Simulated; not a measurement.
# NiSnF6, PBE: a self-consistent calculation at fixed positions

Program: an electronic-structure code (development build), plane waves with its own PAW datasets. The cell is strained, with displaced atoms. It was generated, and needn't be a real material.

## Input

Lengths are in Å, energies in eV and positions fractional. Keys for the starting density, mixing and convergence are left out.

```yaml
crystal:
  lattice:
    - [2.44574, 4.155447, 0.063563]
    - [-2.655788, 4.276719, -0.078764]
    - [-2.459036, 1.458179, 4.49833]
  atoms:
    - { symbol: Ni, position: [0.482423, 0.012651, 0.499744] }
    - { symbol: Sn, position: [0.002969, 0.999729, 0.001121] }
    - { symbol: F, position: [0.412158, 0.569788, 0.250397] }
    - { symbol: F, position: [0.010486, 0.159913, 0.26133] }
    - { symbol: F, position: [0.808681, 0.756498, 0.267655] }
    - { symbol: F, position: [0.577132, 0.437091, 0.753339] }
    - { symbol: F, position: [0.993775, 0.816998, 0.743385] }
    - { symbol: F, position: [0.191712, 0.222705, 0.761004] }
kpoints:
  mp_grid: { grid: [4, 5, 4], shift: [0.5, 0.5, 0.0] }
magnetization:
  spin_polarized: false
scf:
  occupations: { method: fermi_dirac }
  lower_state_search: "off"
hamiltonian:
  pseudopotentials: { kind: paw }
  xc: pbe
basis:
  ecutwfc: 420
```

## Result

- Free energy: -16711.0992 eV per cell, -2088.8874 eV per atom (its zero depends on the PAW datasets)
- Energy extrapolated to zero smearing: -16710.9489 eV per cell
- Valence electrons: 74
- k-points at the start of the run: 40
- Spin: not polarised

Electrons near each atom are the smooth valence density's integral over a sphere (radii in Å: Ni 1.38, Sn 1.40, F 0.96). The spheres may overlap, only waves up to 11 Å⁻¹ are summed, and the values aren't ionic charges.

| Atom | Electrons |
|---|---|
| Ni 1 | 16.66 |
| Sn 2 | 13.36 |
| F 3 | 6.71 |
| F 4 | 6.74 |
| F 5 | 6.71 |
| F 6 | 6.69 |
| F 7 | 6.69 |
| F 8 | 6.79 |

Long-wave Fourier components of the smooth valence density, as the integral over the cell of the density times exp(-iG·r), in electrons:

| h k l | d, Å | Re | Im |
|---|---|---|---|
| 0 0 1 | 4.567 | -5.89 | -0.07 |
| 0 1 1 | 4.176 | 0.94 | 0.00 |
| 1 0 0 | 4.128 | 1.02 | -2.35 |
| 1 1 0 | 4.028 | 1.45 | -0.86 |
| 0 1 0 | 3.821 | 19.9 | -0.39 |
| 1 1 1 | 3.586 | 19.4 | -0.38 |
| 1 0 -1 | 3.549 | 17.9 | 0.73 |
| 1 0 1 | 2.733 | 23.4 | 0.29 |
| 1 1 -1 | 2.659 | 23.5 | 0.25 |
| 0 1 2 | 2.653 | 23.9 | -1.45 |
| 1 -1 -1 | 2.546 | 4.93 | 2.36 |
| 1 2 1 | 2.511 | 6.61 | -1.99 |
| 2 1 0 | 2.410 | 7.35 | 0.82 |
| 0 1 -1 | 2.387 | -10.6 | 0.30 |

This state isn't known to be the ground state. Spin polarisation was switched off, and a magnetic state may lie much lower.
